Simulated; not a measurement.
# Eu2Lu2Cu2Te6, r2SCAN +U: a self-consistent calculation at fixed positions

Program: an electronic-structure code (development build), plane waves with its own PAW datasets. The cell is strained, with displaced atoms. It was generated, and needn't be a real material.

## Input

Lengths are in Å, energies in eV and positions fractional. Keys for the starting density, mixing and convergence are left out.

```yaml
crystal:
  lattice:
    - [4.372417, -0.001558, 0.033314]
    - [2.188801, -7.134004, 0.007924]
    - [-0.086257, -0.01359, -11.122816]
  atoms:
    - { symbol: Eu, position: [0.773859, 0.477541, 0.76354] }
    - { symbol: Eu, position: [0.238623, 0.518054, 0.260465] }
    - { symbol: Lu, position: [0.945304, 0.965914, 0.985112] }
    - { symbol: Lu, position: [0.044715, 0.996505, 0.474077] }
    - { symbol: Cu, position: [0.478236, 0.06324, 0.753629] }
    - { symbol: Cu, position: [0.537012, 0.90506, 0.244304] }
    - { symbol: Te, position: [0.08354, 0.843499, 0.747797] }
    - { symbol: Te, position: [0.936414, 0.173745, 0.25676] }
    - { symbol: Te, position: [0.333823, 0.270063, 0.924504] }
    - { symbol: Te, position: [0.640284, 0.681223, 0.44796] }
    - { symbol: Te, position: [0.692504, 0.714003, 0.066649] }
    - { symbol: Te, position: [0.409169, 0.240514, 0.568108] }
kpoints:
  mp_grid: { grid: [4, 3, 2], shift: [0.0, 0.5, 0.0] }
magnetization:
  spin_polarized: false
scf:
  occupations: { method: fermi_dirac }
hamiltonian:
  pseudopotentials: { kind: paw }
  xc: r2scan
  hubbard:
    projectors: all-electron-ortho-atomic
    sites: [{ species: Te, l: p, u_eff: 5.21 }]
basis:
  ecutwfc: 500
```

## Result

- Free energy: -102262.6623 eV per cell, -8521.8885 eV per atom (its zero depends on the PAW datasets)
- Energy extrapolated to zero smearing: -102262.5010 eV per cell
- Valence electrons: 218
- k-points at the start of the run: 14
- Spin: not polarised

Electrons near each atom are the smooth valence density's integral over a sphere (radii in Å: Eu 1.40, Lu 1.40, Cu 1.40, Te 1.40). The spheres may overlap, only waves up to 11 Å⁻¹ are summed, and the values aren't ionic charges.

| Atom | Electrons |
|---|---|
| Eu 1 | 14.63 |
| Eu 2 | 14.65 |
| Lu 3 | 22.77 |
| Lu 4 | 22.71 |
| Cu 5 | 18.70 |
| Cu 6 | 18.40 |
| Te 7 | 14.42 |
| Te 8 | 14.38 |
| Te 9 | 14.41 |
| Te 10 | 14.32 |
| Te 11 | 14.48 |
| Te 12 | 14.43 |

Eigenvalues of the Hubbard occupation matrices (for one spin):

- Te 7 5p: 0.81 0.83 0.83
- Te 8 5p: 0.80 0.82 0.83
- Te 9 5p: 0.80 0.82 0.83
- Te 10 5p: 0.78 0.81 0.83
- Te 11 5p: 0.79 0.81 0.83
- Te 12 5p: 0.82 0.82 0.84

Long-wave Fourier components of the smooth valence density, as its integral over the cell times exp(-iG·r), in electrons:

| h k l | d, Å | Re | Im |
|---|---|---|---|
| 0 0 1 | 11.122 | -0.11 | 0.57 |
| 0 1 0 | 7.133 | 51.5 | 5.67 |
| 0 1 1 | 6.011 | 18.0 | 9.44 |
| 0 1 -1 | 5.998 | -17.3 | 1.04 |
| 0 0 2 | 5.561 | -10.4 | 14.4 |
| 0 1 2 | 4.391 | 19.3 | 7.98 |
| 0 1 -2 | 4.380 | 11.1 | 0.81 |
| 1 1 0 | 4.181 | -6.45 | 1.08 |
| 1 0 0 | 4.179 | 1.83 | 4.87 |
| 1 0 -1 | 3.932 | -0.77 | 15.9 |
| 1 1 -1 | 3.932 | 4.41 | 18.0 |
| 1 1 1 | 3.896 | -23.6 | 12.7 |
| 1 0 1 | 3.893 | 11.4 | 7.81 |
| 0 0 3 | 3.707 | -4.38 | -1.78 |

This state isn't known to be the ground state.
